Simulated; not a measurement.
# Ba2Cd4, r2SCAN: a self-consistent calculation at fixed positions

Program: an electronic-structure code (development build), plane waves with its own PAW datasets. The cell is a known structure type with other elements put in, at an estimated volume. It was generated, and needn't be a real material.

## Input

Lengths are in Å, energies in eV and positions fractional. Keys for the starting density, mixing and convergence are left out.

```yaml
crystal:
  lattice:
    - [-2.541062, 4.127769, 4.329726]
    - [5.082124, 0.0, 0.0]
    - [2.541062, 4.127769, -4.329726]
  atoms:
    - { symbol: Ba, position: [0.78875, 0.53875, 0.71125] }
    - { symbol: Ba, position: [0.21125, 0.46125, 0.28875] }
    - { symbol: Cd, position: [0.61225, 0.16449, 0.28327] }
    - { symbol: Cd, position: [0.21673, 0.16449, 0.88775] }
    - { symbol: Cd, position: [0.38775, 0.83551, 0.71673] }
    - { symbol: Cd, position: [0.78327, 0.83551, 0.11225] }
kpoints:
  mp_grid: { grid: [3, 4, 3], shift: [0.5, 0.5, 0.5] }
magnetization:
  spin_polarized: false
scf:
  occupations: { method: fermi_dirac }
  lower_state_search: "off"
hamiltonian:
  pseudopotentials: { kind: paw }
  xc: r2scan
basis:
  ecutwfc: 500
```

## Result

- Free energy: -45003.8902 eV per cell, -7500.6484 eV per atom (its zero depends on the PAW datasets)
- Energy extrapolated to zero smearing: -45003.8130 eV per cell
- Valence electrons: 100
- k-points at the start of the run: 12
- Spin: not polarised

Electrons near each atom are the smooth valence density's integral over a sphere (radii in Å: Ba 1.40, Cd 1.40). The spheres may overlap, only waves up to 11 Å⁻¹ are summed, and the values aren't ionic charges.

| Atom | Electrons |
|---|---|
| Ba 1 | 7.38 |
| Ba 2 | 7.38 |
| Cd 3 | 18.79 |
| Cd 4 | 18.79 |
| Cd 5 | 18.79 |
| Cd 6 | 18.79 |

Long-wave Fourier components of the smooth valence density, as its integral over the cell times exp(-iG·r), in electrons:

| h k l | d, Å | Re | Im |
|---|---|---|---|
| 0 0 1 | 5.975 | 16.4 | 0.00 |
| 1 0 0 | 5.975 | -16.4 | 0.00 |
| 0 1 0 | 4.383 | 22.5 | 0.00 |
| 1 -1 -1 | 4.383 | 22.5 | 0.00 |
| 1 0 -1 | 4.330 | -21.1 | 0.00 |
| 1 0 1 | 4.128 | 40.1 | 0.00 |
| 0 1 -1 | 3.061 | 18.7 | 0.00 |
| 1 1 0 | 3.061 | -18.7 | 0.00 |
| 1 -1 -2 | 3.061 | 18.7 | 0.00 |
| 2 -1 -1 | 3.061 | -18.7 | 0.00 |
| 0 1 2 | 3.005 | 28.5 | 0.00 |
| 1 1 1 | 3.005 | 28.5 | 0.00 |
| 1 -1 1 | 3.005 | 28.5 | 0.00 |
| 2 -1 0 | 3.005 | 28.5 | 0.00 |

This state isn't known to be the ground state.
